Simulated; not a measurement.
# Cs2AgAuCl5Br, r2SCAN: a self-consistent calculation at fixed positions

Program: an electronic-structure code (development build), plane waves with its own PAW datasets. The cell is a crystal's, with a point defect. It was generated, and needn't be a real material.

## Input

Lengths are in Å, energies in eV and positions fractional. Keys for the starting density, mixing and convergence are left out.

```yaml
crystal:
  lattice:
    - [0.121341, 5.382531, 5.407572]
    - [5.526358, 0.148119, 5.380794]
    - [5.48048, 5.309874, 0.193998]
  atoms:
    - { symbol: Cs, position: [0.219552, 0.28853, 0.235013] }
    - { symbol: Cs, position: [0.733014, 0.758214, 0.76339] }
    - { symbol: Ag, position: [0.518357, 0.497855, 0.510668] }
    - { symbol: Au, position: [0.97708, 0.059492, 0.994992] }
    - { symbol: Cl, position: [0.762537, 0.238975, 0.228428] }
    - { symbol: Cl, position: [0.221093, 0.785881, 0.229158] }
    - { symbol: Cl, position: [0.263069, 0.72645, 0.757053] }
    - { symbol: Cl, position: [0.751834, 0.26754, 0.738926] }
    - { symbol: Cl, position: [0.243717, 0.191617, 0.810009] }
    - { symbol: Br, position: [0.716443, 0.76887, 0.257992] }
kpoints:
  mp_grid: { grid: [3, 3, 3], shift: [0.0, 0.0, 0.5] }
magnetization:
  spin_polarized: false
scf:
  occupations: { method: fermi_dirac, width: 0.0146 }
  lower_state_search: "off"
hamiltonian:
  pseudopotentials: { kind: paw }
  xc: r2scan
total_charge: -1
basis:
  ecutwfc: 500
```

## Result

- Free energy: -40355.7053 eV per cell, -4035.5705 eV per atom (its zero depends on the PAW datasets)
- Energy extrapolated to zero smearing: -40355.7042 eV per cell
- Valence electrons: 99
- k-points at the start of the run: 14
- Spin: not polarised

Electrons near each atom are the smooth valence density's integral over a sphere (radii in Å: Cs 1.40, Ag 1.40, Au 1.40, Cl 1.28, Br 1.40). The spheres may overlap, only waves up to 11 Å⁻¹ are summed, and the values aren't ionic charges.

| Atom | Electrons |
|---|---|
| Cs 1 | 6.69 |
| Cs 2 | 6.69 |
| Ag 3 | 18.00 |
| Au 4 | 18.06 |
| Cl 5 | 6.36 |
| Cl 6 | 6.24 |
| Cl 7 | 6.23 |
| Cl 8 | 6.29 |
| Cl 9 | 6.41 |
| Br 10 | 6.18 |

Long-wave Fourier components of the smooth valence density, as its integral over the cell times exp(-iG·r), in electrons:

| h k l | d, Å | Re | Im |
|---|---|---|---|
| 1 1 1 | 6.340 | 0.53 | -0.57 |
| 1 0 0 | 6.155 | 0.34 | 4.05 |
| 0 1 0 | 6.106 | 0.33 | -6.06 |
| 0 0 1 | 6.038 | 4.22 | 1.61 |
| 0 1 1 | 5.440 | 30.7 | -8.06 |
| 1 1 0 | 5.292 | 32.1 | -8.68 |
| 1 0 1 | 5.268 | 30.9 | -5.51 |
| 1 2 1 | 3.853 | 26.4 | -15.6 |
| 2 1 1 | 3.813 | 27.9 | -5.80 |
| 1 1 2 | 3.810 | 26.5 | -9.33 |
| 1 -1 0 | 3.760 | 24.7 | 6.72 |
| 1 0 -1 | 3.736 | 28.3 | 0.18 |
| 0 1 -1 | 3.659 | 27.7 | -5.25 |
| 1 2 2 | 3.316 | -2.06 | -4.41 |

This state isn't known to be the ground state.
